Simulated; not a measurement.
# Pt3Zn3Ba2O4, a composed functional: a self-consistent calculation at fixed positions

Program: an electronic-structure code (development build), plane waves with its own PAW datasets. The cell is a stack of two films. It was generated, and needn't be a real material.

## Input

Lengths are in Å, energies in eV and positions fractional. Keys for the starting density, mixing and convergence are left out.

```yaml
crystal:
  lattice:
    - [3.723443, 0.046537, 0.003604]
    - [-0.049972, -3.959282, 0.013096]
    - [0.013209, -0.044703, 13.467897]
  atoms:
    - { symbol: Pt, position: [0.607026, 0.011489, 0.078478] }
    - { symbol: Pt, position: [0.593342, 0.484078, 0.223823] }
    - { symbol: Pt, position: [0.600568, 0.984113, 0.376735] }
    - { symbol: Zn, position: [0.106444, 0.500756, 0.066501] }
    - { symbol: Zn, position: [0.055135, 0.99241, 0.217331] }
    - { symbol: Zn, position: [0.124374, 0.536238, 0.381681] }
    - { symbol: Ba, position: [0.457375, 0.767668, 0.594689] }
    - { symbol: Ba, position: [0.955173, 0.249206, 0.846269] }
    - { symbol: O, position: [0.918937, 0.224319, 0.525308] }
    - { symbol: O, position: [0.4646, 0.75901, 0.778581] }
    - { symbol: O, position: [0.879537, 0.256445, 0.638884] }
    - { symbol: O, position: [0.449373, 0.743378, 0.904775] }
kpoints:
  mp_grid: { grid: [5, 5, 2], shift: [0.0, 0.5, 0.0] }
magnetization:
  spin_polarized: false
scf:
  occupations: { method: fermi_dirac }
  lower_state_search: "off"
hamiltonian:
  pseudopotentials: { kind: paw }
  xc: { exchange: rpbe, correlation: pbe }
basis:
  ecutwfc: 420
```

## Result

- Free energy: -61779.5475 eV per cell, -5148.2956 eV per atom (its zero depends on the PAW datasets)
- Energy extrapolated to zero smearing: -61779.5035 eV per cell
- Valence electrons: 134
- k-points at the start of the run: 26
- Spin: not polarised

Electrons near each atom are the smooth valence density's integral over a sphere (radii in Å: Pt 1.40, Zn 1.40, Ba 1.40, O 0.95). The spheres may overlap, only waves up to 11 Å⁻¹ are summed, and the values aren't ionic charges.

| Atom | Electrons |
|---|---|
| Pt 1 | 16.96 |
| Pt 2 | 16.99 |
| Pt 3 | 16.93 |
| Zn 4 | 11.21 |
| Zn 5 | 11.42 |
| Zn 6 | 11.27 |
| Ba 7 | 7.48 |
| Ba 8 | 7.40 |
| O 9 | 5.57 |
| O 10 | 5.53 |
| O 11 | 5.62 |
| O 12 | 5.47 |

Long-wave Fourier components of the smooth valence density, as its integral over the cell times exp(-iG·r), in electrons:

| h k l | d, Å | Re | Im |
|---|---|---|---|
| 0 0 1 | 13.468 | 4.13 | -34.4 |
| 0 0 2 | 6.734 | -6.55 | -4.16 |
| 0 0 3 | 4.489 | -0.63 | -8.51 |
| 0 1 0 | 3.958 | 5.27 | 1.86 |
| 0 1 1 | 3.804 | -1.86 | 1.52 |
| 0 1 -1 | 3.791 | -0.35 | 3.85 |
| 1 0 0 | 3.723 | -10.2 | 10.4 |
| 1 0 1 | 3.590 | 0.20 | 0.98 |
| 1 0 -1 | 3.586 | -9.06 | -5.97 |
| 0 1 2 | 3.422 | -4.61 | -3.10 |
| 0 1 -2 | 3.402 | 12.4 | -2.41 |
| 0 0 4 | 3.367 | -17.5 | -10.6 |
| 1 0 2 | 3.261 | 10.4 | -6.20 |
| 1 0 -2 | 3.255 | -1.14 | 1.82 |

This state isn't known to be the ground state.
